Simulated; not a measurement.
# Ni4Th2, a composed functional: a self-consistent calculation at fixed positions

Program: an electronic-structure code (development build), plane waves with its own PAW datasets. The cell is a known structure type with other elements put in, at an estimated volume. It was generated, and needn't be a real material.

## Input

Lengths are in Å, energies in eV and positions fractional. Keys for the starting density, mixing and convergence are left out.

```yaml
crystal:
  lattice:
    - [0.0, 3.733257, 3.733257]
    - [3.733257, 0.0, 3.733257]
    - [3.733257, 3.733257, 0.0]
  atoms:
    - { symbol: Ni, position: [0.625, 0.625, 0.625], spin: 2.0 }
    - { symbol: Ni, position: [0.125, 0.625, 0.625], spin: -2.0 }
    - { symbol: Ni, position: [0.625, 0.625, 0.125], spin: 2.0 }
    - { symbol: Ni, position: [0.625, 0.125, 0.625], spin: 2.0 }
    - { symbol: Th, position: [0.0, 0.0, 0.0], spin: 0.0 }
    - { symbol: Th, position: [0.25, 0.25, 0.25], spin: 0.0 }
kpoints:
  mp_grid: { grid: [4, 4, 4], shift: [0, 0, 0] }
magnetization:
  spin_polarized: true
scf:
  occupations: { method: fermi_dirac }
hamiltonian:
  pseudopotentials: { kind: paw }
  xc:
    exchange: pbe
    correlation: pbe
    exx: { coeff: 0.357, omega: 0.148 }
basis:
  ecutwfc: 420
```

## Result

- Free energy: -49823.5910 eV per cell, -8303.9318 eV per atom (its zero depends on the PAW datasets)
- Energy extrapolated to zero smearing: -49823.5491 eV per cell
- Valence electrons: 96
- k-points at the start of the run: 13
- Spin: collinear
- Total spin moment of the cell: about 2.3 μB

Electrons near each atom are the smooth valence density's integral over a sphere (radii in Å: Ni 1.38, Th 1.40). The spheres may overlap, only waves up to 11 Å⁻¹ are summed, and the values aren't ionic charges. The spin moments are the program's own, from other spheres that don't overlap.

| Atom | Electrons | Spin moment, μB |
|---|---|---|
| Ni 1 | 17.56 | 1.08 |
| Ni 2 | 17.58 | -0.92 |
| Ni 3 | 17.55 | 1.10 |
| Ni 4 | 17.55 | 1.08 |
| Th 5 | 8.68 | 0.02 |
| Th 6 | 8.68 | 0.02 |

Long-wave Fourier components of the smooth valence density, as the integral over the cell of the density times exp(-iG·r), in electrons:

| h k l | d, Å | Re | Im |
|---|---|---|---|
| 1 1 1 | 4.311 | -15.4 | -15.4 |
| 0 1 0 | 4.311 | -15.4 | 15.4 |
| 1 0 0 | 4.311 | -15.4 | 15.4 |
| 0 0 1 | 4.311 | -15.4 | 15.4 |
| 1 1 2 | 2.640 | 5.41 | 0.00 |
| 1 2 1 | 2.640 | 5.39 | 0.00 |
| 1 -1 0 | 2.640 | 5.39 | 0.00 |
| 2 1 1 | 2.640 | 5.31 | 0.00 |
| 0 1 -1 | 2.640 | 5.36 | 0.00 |
| 1 0 -1 | 2.640 | 5.37 | 0.00 |
| 0 1 2 | 2.251 | 17.8 | 17.8 |
| 0 2 1 | 2.251 | 18.0 | 18.0 |
| 1 0 2 | 2.251 | 17.9 | 17.9 |
| 1 2 0 | 2.251 | 17.9 | 17.9 |

This state isn't known to be the ground state.
